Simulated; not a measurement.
# Zn3LaRh, a composed functional: a self-consistent calculation at fixed positions

Program: an electronic-structure code (development build), plane waves with its own PAW datasets. The cell is a known structure type with other elements put in, at an estimated volume. It was generated, and needn't be a real material.

## Input

Lengths are in Å, energies in eV and positions fractional. Keys for the starting density, mixing and convergence are left out.

```yaml
crystal:
  lattice:
    - [0.0, 4.226176, 0.0]
    - [4.226176, 0.0, 0.0]
    - [2.113088, 2.113088, -4.793834]
  atoms:
    - { symbol: Zn, position: [0.7702, 0.7702, 0.4596] }
    - { symbol: La, position: [0.3361, 0.3361, 0.3278] }
    - { symbol: Zn, position: [0.6008, 0.1008, 0.7984] }
    - { symbol: Zn, position: [0.1008, 0.6008, 0.7984] }
    - { symbol: Rh, position: [0.0, 0.0, 0.0] }
kpoints:
  mp_grid: { grid: [5, 5, 4], shift: [0.0, 0.0, 0.5] }
magnetization:
  spin_polarized: false
scf:
  occupations: { method: fermi_dirac }
  lower_state_search: "off"
hamiltonian:
  pseudopotentials: { kind: paw }
  xc: { exchange: { rpw86: 0.74, b88: 0.26 }, correlation: pbesol }
basis:
  ecutwfc: 420
```

## Result

- Free energy: -22804.0305 eV per cell, -4560.8061 eV per atom (its zero depends on the PAW datasets)
- Energy extrapolated to zero smearing: -22803.9764 eV per cell
- Valence electrons: 64
- k-points at the start of the run: 30
- Spin: not polarised

Electrons near each atom are the smooth valence density's integral over a sphere (radii in Å: Zn 1.40, La 1.40, Rh 1.40). The spheres may overlap, only waves up to 11 Å⁻¹ are summed, and the values aren't ionic charges.

| Atom | Electrons |
|---|---|
| Zn 1 | 11.79 |
| La 2 | 8.31 |
| Zn 3 | 11.77 |
| Zn 4 | 11.77 |
| Rh 5 | 16.77 |

Long-wave Fourier components of the smooth valence density, as its integral over the cell times exp(-iG·r), in electrons:

| h k l | d, Å | Re | Im |
|---|---|---|---|
| 0 0 1 | 4.794 | 6.95 | 10.7 |
| 0 1 0 | 3.867 | 11.1 | 4.52 |
| 0 1 1 | 3.867 | 11.1 | -4.52 |
| 1 0 0 | 3.867 | 11.1 | 4.52 |
| 1 0 1 | 3.867 | 11.1 | -4.52 |
| 1 1 1 | 2.988 | 6.23 | 0.00 |
| 1 -1 0 | 2.988 | 6.23 | 0.00 |
| 0 1 2 | 2.549 | 9.22 | 7.26 |
| 0 1 -1 | 2.549 | 9.22 | -7.27 |
| 1 0 2 | 2.549 | 9.22 | 7.26 |
| 1 0 -1 | 2.549 | 9.22 | -7.27 |
| 1 1 0 | 2.536 | -4.15 | 19.0 |
| 1 1 2 | 2.536 | -4.15 | -19.0 |
| 1 -1 1 | 2.536 | -4.15 | -19.0 |

This state isn't known to be the ground state.
